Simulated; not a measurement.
# Zn2CaSb2Sn3Te3, PBE: a self-consistent calculation at fixed positions

Program: an electronic-structure code (development build), plane waves with its own PAW datasets. The cell is a stack of two films. It was generated, and needn't be a real material.

## Input

Lengths are in Å, energies in eV and positions fractional. Keys for the starting density, mixing and convergence are left out.

```yaml
crystal:
  lattice:
    - [4.48463, 0.02298, -0.013429]
    - [-2.222414, 3.807659, -0.018198]
    - [-0.057295, -0.122737, 19.017554]
  atoms:
    - { symbol: Zn, position: [0.837998, 0.38616, 0.213094] }
    - { symbol: Zn, position: [0.091768, 0.979637, 0.097422] }
    - { symbol: Ca, position: [0.424553, 0.639878, 0.345453] }
    - { symbol: Sb, position: [0.84014, 0.388434, 0.038601] }
    - { symbol: Sb, position: [0.230891, 0.035358, 0.233616] }
    - { symbol: Sn, position: [0.952541, 0.602642, 0.538242] }
    - { symbol: Sn, position: [0.728056, 0.085552, 0.763338] }
    - { symbol: Sn, position: [0.274332, 0.376497, 0.953681] }
    - { symbol: Te, position: [0.692182, 0.024653, 0.471202] }
    - { symbol: Te, position: [0.362029, 0.352913, 0.659173] }
    - { symbol: Te, position: [0.036936, 0.728901, 0.85681] }
kpoints:
  mp_grid: { grid: [5, 5, 1], shift: [0.0, 0.0, 0.0] }
magnetization:
  spin_polarized: false
scf:
  occupations: { method: fermi_dirac }
  lower_state_search: "off"
hamiltonian:
  pseudopotentials: { kind: paw }
  xc: pbe
basis:
  ecutwfc: 420
```

## Result

- Free energy: -60436.7530 eV per cell, -5494.2503 eV per atom (its zero depends on the PAW datasets)
- Energy extrapolated to zero smearing: -60436.7035 eV per cell
- Valence electrons: 154
- k-points at the start of the run: 13
- Spin: not polarised

Electrons near each atom are the smooth valence density's integral over a sphere (radii in Å: Zn 1.40, Ca 1.40, Sb 1.40, Sn 1.40, Te 1.40). The spheres may overlap, only waves up to 11 Å⁻¹ are summed, and the values aren't ionic charges.

| Atom | Electrons |
|---|---|
| Zn 1 | 11.33 |
| Zn 2 | 11.25 |
| Ca 3 | 8.44 |
| Sb 4 | 13.30 |
| Sb 5 | 13.36 |
| Sn 6 | 12.22 |
| Sn 7 | 12.03 |
| Sn 8 | 12.29 |
| Te 9 | 14.30 |
| Te 10 | 14.02 |
| Te 11 | 14.11 |

Long-wave Fourier components of the smooth valence density, as its integral over the cell times exp(-iG·r), in electrons:

| h k l | d, Å | Re | Im |
|---|---|---|---|
| 0 0 1 | 19.016 | 9.53 | -0.94 |
| 0 0 2 | 9.508 | 2.97 | -7.28 |
| 0 0 3 | 6.339 | -10.9 | 6.01 |
| 0 0 4 | 4.754 | 21.0 | 1.48 |
| 1 0 0 | 3.885 | 20.1 | 0.36 |
| 1 -1 0 | 3.850 | -9.31 | -11.5 |
| 0 1 0 | 3.819 | -3.08 | -14.5 |
| 1 0 -1 | 3.815 | 23.0 | -7.98 |
| 0 0 5 | 3.803 | -3.84 | -20.5 |
| 1 0 1 | 3.797 | 18.4 | -15.0 |
| 1 -1 1 | 3.774 | -5.35 | -10.8 |
| 1 -1 -1 | 3.772 | 11.2 | -19.8 |
| 0 1 -1 | 3.753 | -3.90 | -1.51 |
| 0 1 1 | 3.735 | -6.20 | -16.8 |

This state isn't known to be the ground state.
